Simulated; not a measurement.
# P6Cd4Br2, r2SCAN: a self-consistent calculation at fixed positions

Program: an electronic-structure code (development build), plane waves with its own PAW datasets. The cell is a crystal's, with a point defect. It was generated, and needn't be a real material.

## Input

Lengths are in Å, energies in eV and positions fractional. Keys for the starting density, mixing and convergence are left out.

```yaml
crystal:
  lattice:
    - [4.132142, 4.676557, -0.013613]
    - [4.130202, -4.674833, -0.12724]
    - [1.507279, -0.092392, -7.472532]
  atoms:
    - { symbol: P, position: [0.141693, 0.843843, 0.987733] }
    - { symbol: Cd, position: [0.836474, 0.124864, 0.504683] }
    - { symbol: Cd, position: [0.645995, 0.36711, 0.93118] }
    - { symbol: Cd, position: [0.354602, 0.640005, 0.42262] }
    - { symbol: P, position: [0.157981, 0.103165, 0.693914] }
    - { symbol: P, position: [0.096451, 0.158381, 0.186108] }
    - { symbol: P, position: [0.045168, 0.456796, 0.985295] }
    - { symbol: P, position: [0.447758, 0.039029, 0.486082] }
    - { symbol: P, position: [0.422238, 0.328153, 0.214264] }
    - { symbol: Cd, position: [0.351131, 0.42614, 0.717025] }
    - { symbol: Br, position: [0.634643, 0.903585, 0.925013] }
    - { symbol: Br, position: [0.867733, 0.59615, 0.434502] }
kpoints:
  mp_grid: { grid: [3, 3, 3], shift: [0.0, 0.5, 0.5] }
magnetization:
  spin_polarized: false
scf:
  occupations: { method: gaussian, width: 0.0915 }
  lower_state_search: "off"
hamiltonian:
  pseudopotentials: { kind: paw }
  xc: r2scan
total_charge: -2
basis:
  ecutwfc: 500
```

## Result

- Free energy: -43196.2567 eV per cell, -3599.6881 eV per atom (its zero depends on the PAW datasets)
- Energy extrapolated to zero smearing: -43196.2489 eV per cell
- Valence electrons: 126
- k-points at the start of the run: 14
- Spin: not polarised

Electrons near each atom are the smooth valence density's integral over a sphere (radii in Å: P 1.39, Cd 1.40, Br 1.40). The spheres may overlap, only waves up to 11 Å⁻¹ are summed, and the values aren't ionic charges.

| Atom | Electrons |
|---|---|
| P 1 | 4.21 |
| Cd 2 | 18.80 |
| Cd 3 | 18.95 |
| Cd 4 | 18.86 |
| P 5 | 4.67 |
| P 6 | 4.60 |
| P 7 | 4.60 |
| P 8 | 4.53 |
| P 9 | 4.63 |
| Cd 10 | 19.22 |
| Br 11 | 6.11 |
| Br 12 | 6.14 |

Long-wave Fourier components of the smooth valence density, as its integral over the cell times exp(-iG·r), in electrons:

| h k l | d, Å | Re | Im |
|---|---|---|---|
| 0 0 1 | 7.444 | -16.6 | 14.5 |
| 1 0 0 | 6.126 | -18.8 | -3.29 |
| 0 1 0 | 6.093 | -21.3 | -21.4 |
| 0 1 1 | 5.189 | 7.85 | -16.7 |
| 1 0 1 | 5.112 | -4.24 | 0.56 |
| 1 -1 0 | 4.675 | 5.37 | 18.8 |
| 1 0 -1 | 4.423 | -5.06 | 18.5 |
| 0 1 -1 | 4.351 | -21.8 | 1.05 |
| 1 1 0 | 4.036 | 37.8 | 15.9 |
| 1 -1 -1 | 4.003 | -1.66 | -47.7 |
| 1 1 1 | 3.917 | -25.1 | -3.59 |
| 1 -1 1 | 3.916 | 3.92 | -23.8 |
| 0 0 2 | 3.722 | 26.3 | 19.9 |
| 0 1 2 | 3.462 | -0.17 | -9.13 |

This state isn't known to be the ground state.
